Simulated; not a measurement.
# Nd2Rh4Ge4, PBE: a self-consistent calculation at fixed positions

Program: an electronic-structure code (development build), plane waves with its own PAW datasets. The cell is strained, with displaced atoms. It was generated, and needn't be a real material.

## Input

Lengths are in Å, energies in eV and positions fractional. Keys for the starting density, mixing and convergence are left out.

```yaml
crystal:
  lattice:
    - [0.174887, 8.269305, 0.226412]
    - [4.07565, 0.087443, -0.053652]
    - [2.148486, 1.969806, -5.039066]
  atoms:
    - { symbol: Nd, position: [0.995802, 0.946514, 0.024788] }
    - { symbol: Nd, position: [0.50256, 0.999528, 0.001549] }
    - { symbol: Rh, position: [0.358016, 0.274295, 0.481686] }
    - { symbol: Rh, position: [0.88414, 0.264126, 0.486241] }
    - { symbol: Rh, position: [0.132333, 0.74239, 0.493345] }
    - { symbol: Rh, position: [0.626215, 0.757927, 0.504524] }
    - { symbol: Ge, position: [0.191449, 0.390503, 0.235055] }
    - { symbol: Ge, position: [0.677356, 0.366215, 0.274161] }
    - { symbol: Ge, position: [0.322307, 0.639026, 0.737428] }
    - { symbol: Ge, position: [0.818065, 0.611273, 0.755281] }
kpoints:
  mp_grid: { grid: [3, 5, 4], shift: [0.5, 0.5, 0.5] }
magnetization:
  spin_polarized: false
scf:
  occupations: { method: fermi_dirac }
  lower_state_search: "off"
hamiltonian:
  pseudopotentials: { kind: paw }
  xc: pbe
basis:
  ecutwfc: 420
```

## Result

- Free energy: -57457.6276 eV per cell, -5745.7628 eV per atom (its zero depends on the PAW datasets)
- Energy extrapolated to zero smearing: -57457.0027 eV per cell
- Valence electrons: 152
- k-points at the start of the run: 30
- Spin: not polarised

Electrons near each atom are the smooth valence density's integral over a sphere (radii in Å: Nd 1.40, Rh 1.40, Ge 1.40). The spheres may overlap, only waves up to 11 Å⁻¹ are summed, and the values aren't ionic charges.

| Atom | Electrons |
|---|---|
| Nd 1 | 11.61 |
| Nd 2 | 11.62 |
| Rh 3 | 16.69 |
| Rh 4 | 16.56 |
| Rh 5 | 16.60 |
| Rh 6 | 16.63 |
| Ge 7 | 13.73 |
| Ge 8 | 13.57 |
| Ge 9 | 13.54 |
| Ge 10 | 13.39 |

Long-wave Fourier components of the smooth valence density, as its integral over the cell times exp(-iG·r), in electrons:

| h k l | d, Å | Re | Im |
|---|---|---|---|
| 1 0 0 | 7.798 | 0.06 | -2.00 |
| 1 0 1 | 5.087 | -1.47 | -0.50 |
| 0 0 1 | 5.062 | -37.7 | -4.65 |
| 2 0 0 | 3.899 | -14.3 | 0.74 |
| 0 1 1 | 3.815 | -12.3 | 1.99 |
| 2 0 1 | 3.749 | -10.3 | 0.45 |
| 0 1 0 | 3.741 | -17.7 | 3.30 |
| 1 0 -1 | 3.719 | 1.97 | 1.86 |
| 1 1 1 | 3.656 | 2.93 | 2.23 |
| 1 -1 0 | 3.505 | -1.95 | 0.88 |
| 1 1 0 | 3.255 | -0.22 | 2.77 |
| 1 -1 -1 | 3.236 | 0.46 | -2.38 |
| 2 1 1 | 2.964 | 8.70 | -0.02 |
| 2 -1 0 | 2.837 | 8.94 | -4.92 |

This state isn't known to be the ground state.
